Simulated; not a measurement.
# Mn2N6Li2, r2SCAN: a self-consistent calculation at fixed positions

Program: an electronic-structure code (development build), plane waves with its own PAW datasets. The cell is a known structure type with other elements put in, at an estimated volume. It was generated, and needn't be a real material.

## Input

Lengths are in Å, energies in eV and positions fractional. Keys for the starting density, mixing and convergence are left out.

```yaml
crystal:
  lattice:
    - [5.06567565, 0.0, 0.0]
    - [-2.53283782, 4.38700672, 0.0]
    - [-2.53283782, 1.4623359, 4.54589185]
  atoms:
    - { symbol: Mn, position: [6.0e-05, 0.99994, 0.00018] }
    - { symbol: Mn, position: [0.50006, 0.49994, 0.50018] }
    - { symbol: "N", position: [0.11231, 0.28041, 0.19026] }
    - { symbol: "N", position: [0.71959, 0.64164, 0.19026] }
    - { symbol: "N", position: [0.35836, 0.88769, 0.19026] }
    - { symbol: "N", position: [0.21959, 0.38769, 0.69026] }
    - { symbol: "N", position: [0.85836, 0.78041, 0.69026] }
    - { symbol: "N", position: [0.61231, 0.14164, 0.69026] }
    - { symbol: Li, position: [0.2815, 0.7185, 0.8445] }
    - { symbol: Li, position: [0.7815, 0.2185, 0.3445] }
kpoints:
  mp_grid: { grid: [4, 4, 4], shift: [0.0, 0.0, 0.5] }
magnetization:
  spin_polarized: false
scf:
  occupations: { method: fermi_dirac }
  lower_state_search: "off"
hamiltonian:
  pseudopotentials: { kind: paw }
  xc: r2scan
basis:
  ecutwfc: 500
```

## Result

- Free energy: -10519.0324 eV per cell, -1051.9032 eV per atom (its zero depends on the PAW datasets)
- Energy extrapolated to zero smearing: -10518.9097 eV per cell
- Valence electrons: 66
- k-points at the start of the run: 10
- Spin: not polarised

Electrons near each atom are the smooth valence density's integral over a sphere (radii in Å: Mn 1.40, N 1.02, Li 1.40). The spheres may overlap, only waves up to 11 Å⁻¹ are summed, and the values aren't ionic charges.

| Atom | Electrons |
|---|---|
| Mn 1 | 15.68 |
| Mn 2 | 15.68 |
| N 3 | 4.62 |
| N 4 | 4.62 |
| N 5 | 4.62 |
| N 6 | 4.62 |
| N 7 | 4.62 |
| N 8 | 4.62 |
| Li 9 | 3.45 |
| Li 10 | 3.45 |

Long-wave Fourier components of the smooth valence density, as its integral over the cell times exp(-iG·r), in electrons:

| h k l | d, Å | Re | Im |
|---|---|---|---|
| 1 0 -1 | 3.689 | 21.9 | -3.14 |
| 1 -1 0 | 3.689 | 21.9 | 3.14 |
| 0 1 1 | 3.689 | 21.9 | 3.14 |
| 1 0 1 | 2.692 | 19.0 | -3.27 |
| 0 1 -1 | 2.692 | 19.0 | 3.27 |
| 1 -1 -2 | 2.692 | 19.0 | 3.27 |
| 2 -1 -1 | 2.533 | 13.7 | 0.00 |
| 1 1 0 | 2.533 | 13.7 | 0.00 |
| 1 -2 -1 | 2.533 | 13.7 | 0.00 |
| 0 0 2 | 2.273 | 4.70 | -7.32 |
| 1 1 1 | 2.213 | -10.4 | -4.14 |
| 1 -2 0 | 2.213 | -10.4 | -4.14 |
| 2 -1 0 | 2.213 | 10.4 | 4.14 |
| 2 -1 -2 | 2.213 | -10.4 | 4.14 |

This state isn't known to be the ground state.
